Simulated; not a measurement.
# O6Ba2Te2, r2SCAN with spin-orbit coupling: a self-consistent calculation at fixed positions

Program: an electronic-structure code (development build), plane waves with its own PAW datasets. The cell matches entry 1524714 of the Crystallography Open Database, at 0.982 times its volume per atom.

## Input

Lengths are in Å, energies in eV and positions fractional. Keys for the starting density, mixing and convergence are left out.

```yaml
crystal:
  lattice:
    - [4.604462, 0.0, 0.0]
    - [0.0, 5.906393, 0.0]
    - [-1.993395, 0.0, 6.772992]
  atoms:
    - { symbol: O, position: [0.179, 0.012, 0.326] }
    - { symbol: O, position: [0.821, 0.512, 0.674] }
    - { symbol: O, position: [0.821, 0.988, 0.674] }
    - { symbol: O, position: [0.179, 0.488, 0.326] }
    - { symbol: O, position: [0.657, 0.25, 0.108] }
    - { symbol: O, position: [0.343, 0.75, 0.892] }
    - { symbol: Ba, position: [0.3382, 0.25, 0.6888] }
    - { symbol: Ba, position: [0.6618, 0.75, 0.3112] }
    - { symbol: Te, position: [0.0704, 0.25, 0.1488] }
    - { symbol: Te, position: [0.9296, 0.75, 0.8512] }
kpoints:
  mp_grid: { grid: [4, 3, 3], shift: [0.0, 0.5, 0.5] }
magnetization:
  noncollinear: true
  spin_orbit: true
scf:
  occupations: { method: gaussian, width: 0.0108 }
hamiltonian:
  pseudopotentials: { kind: paw_fr }
  xc: r2scan
basis:
  ecutwfc: 500
```

## Result

- Free energy: -29285.4810 eV per cell, -2928.5481 eV per atom (its zero depends on the PAW datasets)
- Energy extrapolated to zero smearing: -29285.4810 eV per cell
- Valence electrons: 88
- k-points at the start of the run: 14
- Spin: spinor wavefunctions, with every site's spin moment under 0.01 μB

Electrons near each atom are the smooth valence density's integral over a sphere (radii in Å: O 0.95, Ba 1.40, Te 1.40). The spheres may overlap, only waves up to 11 Å⁻¹ are summed, and the values aren't ionic charges.

| Atom | Electrons |
|---|---|
| O 1 | 5.76 |
| O 2 | 5.76 |
| O 3 | 5.76 |
| O 4 | 5.76 |
| O 5 | 5.74 |
| O 6 | 5.74 |
| Ba 7 | 7.34 |
| Ba 8 | 7.34 |
| Te 9 | 14.99 |
| Te 10 | 14.99 |

Long-wave Fourier components of the smooth valence density, as the integral over the cell of the density times exp(-iG·r), in electrons:

| h k l | d, Å | Re | Im |
|---|---|---|---|
| 0 0 1 | 6.773 | 9.10 | 0.00 |
| 0 1 1 | 4.452 | -16.5 | 0.00 |
| 0 1 -1 | 4.452 | 16.5 | 0.00 |
| 1 0 0 | 4.417 | 18.7 | 0.00 |
| 1 0 -1 | 4.296 | 16.7 | 0.00 |
| 1 1 0 | 3.537 | -9.63 | 0.00 |
| 1 -1 0 | 3.537 | 9.63 | 0.00 |
| 1 1 -1 | 3.474 | 20.8 | 0.00 |
| 1 -1 -1 | 3.474 | -20.8 | 0.00 |
| 0 0 2 | 3.386 | -21.0 | 0.00 |
| 1 0 1 | 3.298 | -6.53 | 0.00 |
| 1 0 -2 | 3.151 | -17.0 | 0.00 |
| 0 2 0 | 2.953 | -16.1 | 0.00 |
| 0 1 2 | 2.938 | -29.6 | 0.00 |

This state isn't known to be the ground state.
